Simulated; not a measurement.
# Se2Tm2, r2SCAN: a self-consistent calculation at fixed positions

Program: an electronic-structure code (development build), plane waves with its own PAW datasets. The cell matches entry 1538049 of the Crystallography Open Database, at 0.985 times its volume per atom.

## Input

Lengths are in Å, energies in eV and positions fractional. Keys for the starting density, mixing and convergence are left out.

```yaml
crystal:
  lattice:
    - [2.83899953, 2.83899953, 5.67799905]
    - [5.67799905, 2.83899953, 2.83899953]
    - [2.83899953, 5.67799905, 2.83899953]
  atoms:
    - { symbol: Se, position: [0.0, 0.0, 0.0] }
    - { symbol: Se, position: [0.5, 0.5, 0.5] }
    - { symbol: Tm, position: [0.25, 0.25, 0.25], spin: 2.0 }
    - { symbol: Tm, position: [0.75, 0.75, 0.75], spin: 2.0 }
kpoints:
  mp_grid: { grid: [5, 5, 5], shift: [0.5, 0.5, 0.5] }
magnetization:
  spin_polarized: true
scf:
  occupations: { method: fermi_dirac }
hamiltonian:
  pseudopotentials: { kind: paw }
  xc: r2scan
basis:
  ecutwfc: 500
```

## Result

- Free energy: -36810.7573 eV per cell, -9202.6893 eV per atom (its zero depends on the PAW datasets)
- Energy extrapolated to zero smearing: -36810.6859 eV per cell
- Valence electrons: 78
- k-points at the start of the run: 19
- Spin: collinear
- Total spin moment of the cell: about 2.5 μB

Electrons near each atom are the smooth valence density's integral over a sphere (radii in Å: Se 1.40, Tm 1.40). The spheres may overlap, only waves up to 11 Å⁻¹ are summed, and the values aren't ionic charges. The spin moments are the program's own, from other spheres that don't overlap.

| Atom | Electrons | Spin moment, μB |
|---|---|---|
| Se 1 | 15.25 | -0.01 |
| Se 2 | 15.25 | -0.01 |
| Tm 3 | 20.82 | 1.32 |
| Tm 4 | 20.82 | 1.32 |

Long-wave Fourier components of the smooth valence density, as its integral over the cell times exp(-iG·r), in electrons:

| h k l | d, Å | Re | Im |
|---|---|---|---|
| 2 2 2 | 3.278 | -9.95 | 0.00 |
| 1 1 0 | 3.278 | -9.95 | 0.00 |
| 0 1 1 | 3.278 | -9.95 | 0.00 |
| 1 0 1 | 3.278 | -9.95 | 0.00 |
| 1 2 1 | 2.839 | 51.7 | 0.00 |
| 2 1 1 | 2.839 | 51.7 | 0.00 |
| 1 1 2 | 2.839 | 51.7 | 0.00 |
| 3 3 2 | 2.007 | 39.0 | 0.00 |
| 2 3 3 | 2.007 | 39.0 | 0.00 |
| 3 2 3 | 2.007 | 39.0 | 0.00 |
| 0 1 -1 | 2.007 | 38.9 | 0.00 |
| 1 0 -1 | 2.007 | 38.9 | 0.00 |
| 1 -1 0 | 2.007 | 38.9 | 0.00 |
| 3 4 3 | 1.712 | -6.64 | 0.00 |

This state isn't known to be the ground state. An open f shell has many self-consistent states, and a run often ends in a higher one.
